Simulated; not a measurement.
# Se4Sb2Tl2, HSE06: a self-consistent calculation at fixed positions

Program: an electronic-structure code (development build), plane waves with its own PAW datasets. The cell is strained, with displaced atoms. It was generated, and needn't be a real material.

## Input

Lengths are in Å, energies in eV and positions fractional. Keys for the starting density, mixing and convergence are left out.

```yaml
crystal:
  lattice:
    - [4.293542, -0.040652, 0.027855]
    - [-0.043765, 4.477348, 0.022185]
    - [0.079967, 0.059159, 12.235688]
  atoms:
    - { symbol: Se, position: [0.006283, 0.500531, 0.278065] }
    - { symbol: Se, position: [0.495815, 0.509391, 0.765708] }
    - { symbol: Se, position: [0.038789, 0.502881, 0.720224] }
    - { symbol: Se, position: [0.45424, 0.522434, 0.236039] }
    - { symbol: Sb, position: [0.018869, 0.96957, 0.994076] }
    - { symbol: Sb, position: [0.528144, 0.025368, 0.495544] }
    - { symbol: Tl, position: [0.448123, 0.504861, 0.015321] }
    - { symbol: Tl, position: [0.00277, 0.488681, 0.499252] }
kpoints:
  mp_grid: { grid: [3, 3, 1], shift: [0, 0, 0] }
magnetization:
  spin_polarized: false
scf:
  occupations: { method: fermi_dirac }
hamiltonian:
  pseudopotentials: { kind: paw }
  xc: hse06
basis:
  ecutwfc: 420
```

## Result

The hybrid ran on the mesh above. Its free energy and density were then corrected to a 4×4×2 mesh, by adding the change that a PBE run showed between the two meshes.

- Free energy: -57747.8469 eV per cell, -7218.4809 eV per atom (its zero depends on the PAW datasets)
- Valence electrons: 120
- k-points at the start of the run: 5
- Spin: not polarised

Electrons near each atom are the smooth valence density's integral over a sphere (radii in Å: Se 1.40, Sb 1.40, Tl 1.40). The spheres may overlap, only waves up to 11 Å⁻¹ are summed, and the values aren't ionic charges.

| Atom | Electrons |
|---|---|
| Se 1 | 15.54 |
| Se 2 | 15.37 |
| Se 3 | 15.42 |
| Se 4 | 15.54 |
| Sb 5 | 12.94 |
| Sb 6 | 12.92 |
| Tl 7 | 11.31 |
| Tl 8 | 11.33 |

Long-wave Fourier components of the smooth valence density, as its integral over the cell times exp(-iG·r), in electrons:

| h k l | d, Å | Re | Im |
|---|---|---|---|
| 0 0 1 | 12.235 | -2.78 | -1.15 |
| 0 0 2 | 6.117 | -7.79 | -0.27 |
| 0 1 0 | 4.477 | -48.9 | 2.88 |
| 1 0 0 | 4.293 | 0.73 | -10.1 |
| 0 1 1 | 4.218 | 3.02 | 5.92 |
| 0 1 -1 | 4.191 | 1.49 | 4.00 |
| 0 0 3 | 4.078 | 5.72 | -2.05 |
| 1 0 1 | 4.067 | -3.63 | -5.03 |
| 1 0 -1 | 4.034 | -1.77 | -6.16 |
| 0 1 2 | 3.630 | 49.8 | 0.14 |
| 0 1 -2 | 3.595 | 49.1 | -5.36 |
| 1 0 2 | 3.536 | -0.28 | 5.88 |
| 1 0 -2 | 3.492 | 3.54 | 3.34 |
| 1 -1 0 | 3.129 | -1.57 | 9.09 |

This state isn't known to be the ground state.
